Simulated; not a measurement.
# K2S8Ce2B2, r2SCAN: a self-consistent calculation at fixed positions

Program: an electronic-structure code (development build), plane waves with its own PAW datasets. The cell is a known structure type with other elements put in, at an estimated volume. It was generated, and needn't be a real material.

## Input

Lengths are in Å, energies in eV and positions fractional. Keys for the starting density, mixing and convergence are left out.

```yaml
crystal:
  lattice:
    - [6.400771, 0.0, 0.0]
    - [0.0, 6.470088, 0.0]
    - [-2.566067, 0.0, 8.123186]
  atoms:
    - { symbol: K, position: [0.7217, 0.25, 0.9329] }
    - { symbol: K, position: [0.2783, 0.75, 0.0671] }
    - { symbol: S, position: [0.0005, 0.9982, 0.2732] }
    - { symbol: S, position: [0.9995, 0.4982, 0.7268] }
    - { symbol: S, position: [0.9995, 0.0018, 0.7268] }
    - { symbol: S, position: [0.0005, 0.5018, 0.2732] }
    - { symbol: Ce, position: [0.76945, 0.25, 0.44972] }
    - { symbol: Ce, position: [0.23055, 0.75, 0.55028] }
    - { symbol: B, position: [0.212, 0.25, 0.3124] }
    - { symbol: B, position: [0.788, 0.75, 0.6876] }
    - { symbol: S, position: [0.4082, 0.25, 0.1634] }
    - { symbol: S, position: [0.5918, 0.75, 0.8366] }
    - { symbol: S, position: [0.3908, 0.25, 0.5621] }
    - { symbol: S, position: [0.6092, 0.75, 0.4379] }
kpoints:
  mp_grid: { grid: [3, 3, 3], shift: [0.5, 0.5, 0.0] }
magnetization:
  spin_polarized: false
scf:
  occupations: { method: fermi_dirac }
  lower_state_search: standard
hamiltonian:
  pseudopotentials: { kind: paw }
  xc: r2scan
basis:
  ecutwfc: 500
```

## Result

- Free energy: -23842.8436 eV per cell, -1703.0603 eV per atom (its zero depends on the PAW datasets)
- Energy extrapolated to zero smearing: -23842.8084 eV per cell
- Valence electrons: 96
- k-points at the start of the run: 10
- Spin: not polarised

Electrons near each atom are the smooth valence density's integral over a sphere (radii in Å: K 1.40, S 1.32, Ce 1.40, B 1.15). The spheres may overlap, only waves up to 11 Å⁻¹ are summed, and the values aren't ionic charges.

| Atom | Electrons |
|---|---|
| K 1 | 7.82 |
| K 2 | 7.82 |
| S 3 | 5.35 |
| S 4 | 5.35 |
| S 5 | 5.35 |
| S 6 | 5.35 |
| Ce 7 | 9.16 |
| Ce 8 | 9.16 |
| B 9 | 2.67 |
| B 10 | 2.67 |
| S 11 | 5.33 |
| S 12 | 5.33 |
| S 13 | 5.31 |
| S 14 | 5.31 |

Long-wave Fourier components of the smooth valence density, as its integral over the cell times exp(-iG·r), in electrons:

| h k l | d, Å | Re | Im |
|---|---|---|---|
| 0 0 1 | 8.123 | -14.1 | 0.00 |
| 1 0 0 | 6.104 | 4.47 | 0.00 |
| 1 0 -1 | 5.788 | 2.01 | 0.00 |
| 0 1 1 | 5.061 | -7.44 | 0.00 |
| 0 1 -1 | 5.061 | 7.44 | 0.00 |
| 1 1 0 | 4.440 | 13.8 | 0.00 |
| 1 -1 0 | 4.440 | -13.8 | 0.00 |
| 1 1 -1 | 4.314 | 0.67 | 0.00 |
| 1 -1 -1 | 4.314 | -0.67 | 0.00 |
| 1 0 1 | 4.297 | -10.3 | 0.00 |
| 0 0 2 | 4.062 | 3.55 | 0.00 |
| 1 0 -2 | 3.979 | 4.92 | 0.00 |
| 1 1 1 | 3.580 | 3.76 | 0.00 |
| 1 -1 1 | 3.580 | -3.76 | 0.00 |

This state isn't known to be the ground state.
